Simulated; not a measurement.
# NS2Cl6Sb, PBE: a self-consistent calculation at fixed positions

Program: an electronic-structure code (development build), plane waves with its own PAW datasets. The cell is disordered. It was generated, and needn't be a real material.

## Input

Lengths are in Å, energies in eV and positions fractional. Keys for the starting density, mixing and convergence are left out.

```yaml
crystal:
  lattice:
    - [6.68256, -0.571284, 1.015431]
    - [0.22794, 6.48034, 0.033103]
    - [-0.02667, -0.964469, 6.583096]
  atoms:
    - { symbol: "N", position: [0.96778, 0.561486, 0.91635] }
    - { symbol: S, position: [0.929243, 0.272425, 0.453377] }
    - { symbol: S, position: [0.025983, 0.803476, 0.326762] }
    - { symbol: Cl, position: [0.280271, 0.566519, 0.560748] }
    - { symbol: Cl, position: [0.507588, 0.227762, 0.699236] }
    - { symbol: Sb, position: [0.867463, 0.09215, 0.9505] }
    - { symbol: Cl, position: [0.261502, 0.407242, 0.107657] }
    - { symbol: Cl, position: [0.700708, 0.668258, 0.666002] }
    - { symbol: Cl, position: [0.324457, 0.879526, 0.942369] }
    - { symbol: Cl, position: [0.616572, 0.704681, 0.181436] }
kpoints:
  mp_grid: { grid: [3, 3, 3], shift: [0.5, 0.5, 0.5] }
magnetization:
  spin_polarized: false
scf:
  occupations: { method: fermi_dirac, width: 0.0187 }
  lower_state_search: "off"
hamiltonian:
  pseudopotentials: { kind: paw }
  xc: pbe
basis:
  ecutwfc: 420
```

## Result

- Free energy: -15136.7041 eV per cell, -1513.6704 eV per atom (its zero depends on the PAW datasets)
- Energy extrapolated to zero smearing: -15136.6958 eV per cell
- Valence electrons: 74
- k-points at the start of the run: 14
- Spin: not polarised

Electrons near each atom are the smooth valence density's integral over a sphere (radii in Å: N 1.02, S 1.32, Cl 1.28, Sb 1.40). The spheres may overlap, only waves up to 11 Å⁻¹ are summed, and the values aren't ionic charges.

| Atom | Electrons |
|---|---|
| N 1 | 4.01 |
| S 2 | 4.68 |
| S 3 | 4.62 |
| Cl 4 | 5.89 |
| Cl 5 | 5.93 |
| Sb 6 | 12.44 |
| Cl 7 | 5.92 |
| Cl 8 | 5.91 |
| Cl 9 | 5.93 |
| Cl 10 | 5.93 |

Long-wave Fourier components of the smooth valence density, as its integral over the cell times exp(-iG·r), in electrons:

| h k l | d, Å | Re | Im |
|---|---|---|---|
| 1 0 0 | 6.697 | 5.67 | 4.42 |
| 0 0 1 | 6.512 | 11.4 | 6.46 |
| 0 1 0 | 6.418 | -2.55 | 2.82 |
| 1 0 1 | 5.068 | 0.34 | -1.87 |
| 0 1 -1 | 4.912 | 5.67 | -3.91 |
| 1 -1 0 | 4.699 | 2.45 | 12.3 |
| 1 1 0 | 4.572 | 5.57 | 3.66 |
| 1 0 -1 | 4.352 | 8.54 | 6.26 |
| 0 1 1 | 4.292 | 14.8 | 0.14 |
| 1 -1 1 | 4.244 | 3.68 | 1.42 |
| 1 1 1 | 3.755 | 0.47 | -0.10 |
| 1 1 -1 | 3.728 | 4.42 | -2.12 |
| 1 -1 -1 | 3.487 | -4.60 | 11.2 |
| 2 0 0 | 3.349 | -2.00 | 10.7 |

This state isn't known to be the ground state.
